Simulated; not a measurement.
# AsYb2K3Pb3, PBE: a self-consistent calculation at fixed positions

Program: an electronic-structure code (development build), plane waves with its own PAW datasets. The cell is a crystal's, with a point defect. It was generated, and needn't be a real material.

## Input

Lengths are in Å, energies in eV and positions fractional. Keys for the starting density, mixing and convergence are left out.

```yaml
crystal:
  lattice:
    - [2.668819, 4.716132, -0.009992]
    - [-2.776276, 4.778172, -0.118577]
    - [0.241127, -0.164835, 12.471148]
  atoms:
    - { symbol: As, position: [0.980153, 0.046753, 0.355081] }
    - { symbol: Yb, position: [0.033057, 0.992523, 0.666516] }
    - { symbol: Yb, position: [0.991377, 0.024537, 0.008346] }
    - { symbol: K, position: [0.372685, 0.326882, 0.204513] }
    - { symbol: K, position: [0.275921, 0.391023, 0.806116] }
    - { symbol: K, position: [0.700846, 0.685939, 0.538256] }
    - { symbol: Pb, position: [0.7004, 0.605393, 0.155742] }
    - { symbol: Pb, position: [0.663672, 0.668339, 0.852796] }
    - { symbol: Pb, position: [0.33228, 0.338529, 0.475547] }
kpoints:
  mp_grid: { grid: [4, 4, 2], shift: [0.5, 0.0, 0.5] }
magnetization:
  spin_polarized: false
scf:
  occupations: { method: fermi_dirac, width: 0.0172 }
  lower_state_search: "off"
hamiltonian:
  pseudopotentials: { kind: paw }
  xc: pbe
basis:
  ecutwfc: 420
```

## Result

- Free energy: -72776.8674 eV per cell, -8086.3186 eV per atom (its zero depends on the PAW datasets)
- Energy extrapolated to zero smearing: -72776.8645 eV per cell
- Valence electrons: 132
- k-points at the start of the run: 16
- Spin: not polarised

Electrons near each atom are the smooth valence density's integral over a sphere (radii in Å: As 1.40, Yb 1.40, K 1.40, Pb 1.40). The spheres may overlap, only waves up to 11 Å⁻¹ are summed, and the values aren't ionic charges.

| Atom | Electrons |
|---|---|
| As 1 | 13.61 |
| Yb 2 | 21.96 |
| Yb 3 | 21.92 |
| K 4 | 7.92 |
| K 5 | 7.95 |
| K 6 | 7.91 |
| Pb 7 | 12.01 |
| Pb 8 | 12.06 |
| Pb 9 | 11.98 |

Long-wave Fourier components of the smooth valence density, as its integral over the cell times exp(-iG·r), in electrons:

| h k l | d, Å | Re | Im |
|---|---|---|---|
| 0 0 1 | 12.461 | 2.02 | 6.78 |
| 0 0 2 | 6.230 | 5.34 | -6.25 |
| 0 1 0 | 4.766 | 21.5 | -3.04 |
| 1 1 0 | 4.745 | 27.5 | -9.36 |
| 1 0 0 | 4.676 | 30.1 | 3.38 |
| 0 1 -1 | 4.523 | 10.2 | -0.29 |
| 1 1 -1 | 4.473 | 2.08 | -14.4 |
| 1 0 1 | 4.408 | 7.29 | 20.0 |
| 1 1 1 | 4.396 | 8.46 | -7.39 |
| 0 1 1 | 4.383 | -10.1 | 14.8 |
| 1 0 -1 | 4.349 | -1.73 | 4.04 |
| 0 0 3 | 4.154 | 6.15 | -5.33 |
| 0 1 -2 | 3.874 | 3.78 | 4.77 |
| 1 1 -2 | 3.823 | 10.2 | 9.43 |

This state isn't known to be the ground state.
